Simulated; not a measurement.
# La6Ga10, r2SCAN: a self-consistent calculation at fixed positions

Program: an electronic-structure code (development build), plane waves with its own PAW datasets. The cell is a known structure type with other elements put in, then strained and with its atoms displaced. It was generated, and needn't be a real material.

## Input

Lengths are in Å, energies in eV and positions fractional. Keys for the starting density, mixing and convergence are left out.

```yaml
crystal:
  lattice:
    - [-5.888159, -0.084602, -0.234889]
    - [3.223679, 0.115304, 7.339615]
    - [3.070922, 9.25808, 0.209396]
  atoms:
    - { symbol: La, position: [0.0052, 0.000316, 0.008608] }
    - { symbol: La, position: [0.235053, 0.498934, 0.502647] }
    - { symbol: La, position: [0.580215, 0.518736, 0.167782] }
    - { symbol: La, position: [0.920422, 0.526773, 0.838836] }
    - { symbol: La, position: [0.356445, 0.007003, 0.662611] }
    - { symbol: La, position: [0.682961, 0.022951, 0.337313] }
    - { symbol: Ga, position: [0.44515, 0.889292, 0.006519] }
    - { symbol: Ga, position: [0.699801, 0.370952, 0.505182] }
    - { symbol: Ga, position: [0.94125, 0.337033, 0.126135] }
    - { symbol: Ga, position: [0.392005, 0.302607, 0.858075] }
    - { symbol: Ga, position: [0.794484, 0.802596, 0.645854] }
    - { symbol: Ga, position: [0.064215, 0.808384, 0.379783] }
    - { symbol: Ga, position: [0.199265, 0.705959, 0.175112] }
    - { symbol: Ga, position: [0.507934, 0.671314, 0.840886] }
    - { symbol: Ga, position: [0.924913, 0.180589, 0.673802] }
    - { symbol: Ga, position: [0.274609, 0.199347, 0.320514] }
kpoints:
  mp_grid: { grid: [4, 3, 2], shift: [0.0, 0.0, 0.5] }
magnetization:
  spin_polarized: false
scf:
  occupations: { method: fermi_dirac, width: 0.0461 }
  lower_state_search: "off"
hamiltonian:
  pseudopotentials: { kind: paw }
  xc: r2scan
basis:
  ecutwfc: 500
```

## Result

- Free energy: -75498.3262 eV per cell, -4718.6454 eV per atom (its zero depends on the PAW datasets)
- Energy extrapolated to zero smearing: -75498.2727 eV per cell
- Valence electrons: 196
- k-points at the start of the run: 12
- Spin: not polarised

Electrons near each atom are the smooth valence density's integral over a sphere (radii in Å: La 1.40, Ga 1.40). The spheres may overlap, only waves up to 11 Å⁻¹ are summed, and the values aren't ionic charges.

| Atom | Electrons |
|---|---|
| La 1 | 8.25 |
| La 2 | 8.24 |
| La 3 | 8.24 |
| La 4 | 8.26 |
| La 5 | 8.23 |
| La 6 | 8.20 |
| Ga 7 | 12.12 |
| Ga 8 | 12.18 |
| Ga 9 | 12.02 |
| Ga 10 | 12.06 |
| Ga 11 | 12.06 |
| Ga 12 | 12.00 |
| Ga 13 | 12.22 |
| Ga 14 | 12.12 |
| Ga 15 | 12.18 |
| Ga 16 | 12.17 |

Long-wave Fourier components of the smooth valence density, as its integral over the cell times exp(-iG·r), in electrons:

| h k l | d, Å | Re | Im |
|---|---|---|---|
| 0 0 1 | 9.212 | 1.02 | 0.68 |
| 0 1 0 | 7.204 | -1.08 | 0.60 |
| 0 1 1 | 5.726 | -3.20 | 9.44 |
| 0 1 -1 | 5.625 | -4.18 | 9.69 |
| 1 -1 -1 | 5.402 | 4.15 | -4.11 |
| 1 -1 0 | 5.304 | -0.82 | -0.65 |
| 1 0 -1 | 5.114 | 5.34 | 0.04 |
| 1 0 0 | 5.066 | 2.24 | -5.36 |
| 0 0 2 | 4.606 | -6.15 | -1.55 |
| 1 -1 -2 | 4.205 | -32.5 | -22.2 |
| 1 -1 1 | 4.069 | -16.7 | 31.0 |
| 1 0 -2 | 4.046 | -22.3 | 26.3 |
| 1 0 1 | 3.976 | -30.1 | -23.4 |
| 0 1 2 | 3.913 | 0.74 | -0.55 |

This state isn't known to be the ground state.
